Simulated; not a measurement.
# As2Al2O9Rb2, RPBE: a self-consistent calculation at fixed positions

Program: an electronic-structure code (development build), plane waves with its own PAW datasets. The cell is a known structure type with other elements put in, at an estimated volume. It was generated, and needn't be a real material.

## Input

Lengths are in Å, energies in eV and positions fractional. Keys for the starting density, mixing and convergence are left out.

```yaml
crystal:
  lattice:
    - [7.13932, 0.0, 0.0]
    - [-0.733208, 8.064442, 0.0]
    - [-1.555079, -1.618268, 4.4243]
  atoms:
    - { symbol: As, position: [0.8555, 0.2769, 0.1248] }
    - { symbol: As, position: [0.1445, 0.7231, 0.8752] }
    - { symbol: Al, position: [0.7241, 0.4694, 0.6738] }
    - { symbol: Al, position: [0.2759, 0.5306, 0.3262] }
    - { symbol: O, position: [0.79, 0.2812, 0.436] }
    - { symbol: O, position: [0.21, 0.7188, 0.564] }
    - { symbol: O, position: [0.772, 0.1098, 0.878] }
    - { symbol: O, position: [0.228, 0.8902, 0.122] }
    - { symbol: O, position: [0.762, 0.432, 0.041] }
    - { symbol: O, position: [0.238, 0.568, 0.959] }
    - { symbol: O, position: [0.913, 0.6721, 0.792] }
    - { symbol: O, position: [0.087, 0.3279, 0.208] }
    - { symbol: O, position: [0.5, 0.5, 0.5] }
    - { symbol: Rb, position: [0.7033, 0.8477, 0.2835] }
    - { symbol: Rb, position: [0.2967, 0.1523, 0.7165] }
kpoints:
  mp_grid: { grid: [3, 3, 4], shift: [0.0, 0.0, 0.5] }
magnetization:
  spin_polarized: false
scf:
  occupations: { method: fermi_dirac }
  lower_state_search: "off"
hamiltonian:
  pseudopotentials: { kind: paw }
  xc: rpbe
basis:
  ecutwfc: 420
```

## Result

- Free energy: -22478.4321 eV per cell, -1498.5621 eV per atom (its zero depends on the PAW datasets)
- Energy extrapolated to zero smearing: -22478.4321 eV per cell
- Valence electrons: 108
- k-points at the start of the run: 18
- Spin: not polarised

Electrons near each atom are the smooth valence density's integral over a sphere (radii in Å: As 1.40, Al 1.40, O 0.95, Rb 1.40). The spheres may overlap, only waves up to 11 Å⁻¹ are summed, and the values aren't ionic charges.

| Atom | Electrons |
|---|---|
| As 1 | 18.96 |
| As 2 | 18.96 |
| Al 3 | 4.08 |
| Al 4 | 4.08 |
| O 5 | 5.83 |
| O 6 | 5.83 |
| O 7 | 6.16 |
| O 8 | 6.16 |
| O 9 | 6.01 |
| O 10 | 6.01 |
| O 11 | 6.05 |
| O 12 | 6.05 |
| O 13 | 5.93 |
| Rb 14 | 7.45 |
| Rb 15 | 7.45 |

Long-wave Fourier components of the smooth valence density, as its integral over the cell times exp(-iG·r), in electrons:

| h k l | d, Å | Re | Im |
|---|---|---|---|
| 0 1 0 | 7.574 | -15.2 | 0.00 |
| 1 0 0 | 6.639 | 20.9 | 0.00 |
| 1 -1 0 | 5.584 | -30.5 | 0.00 |
| 0 1 -1 | 4.564 | 15.7 | 0.00 |
| 1 1 0 | 4.556 | 23.2 | 0.00 |
| 1 0 -1 | 4.499 | 2.27 | 0.00 |
| 0 0 1 | 4.424 | 18.8 | 0.00 |
| 1 1 -1 | 4.288 | 27.1 | 0.00 |
| 0 2 0 | 3.787 | -24.1 | 0.00 |
| 1 -2 0 | 3.620 | -10.9 | 0.00 |
| 1 -1 -1 | 3.551 | -36.5 | 0.00 |
| 0 2 -1 | 3.540 | -36.5 | 0.00 |
| 1 -1 1 | 3.390 | -1.38 | 0.00 |
| 0 1 1 | 3.352 | -16.0 | 0.00 |

This state isn't known to be the ground state.
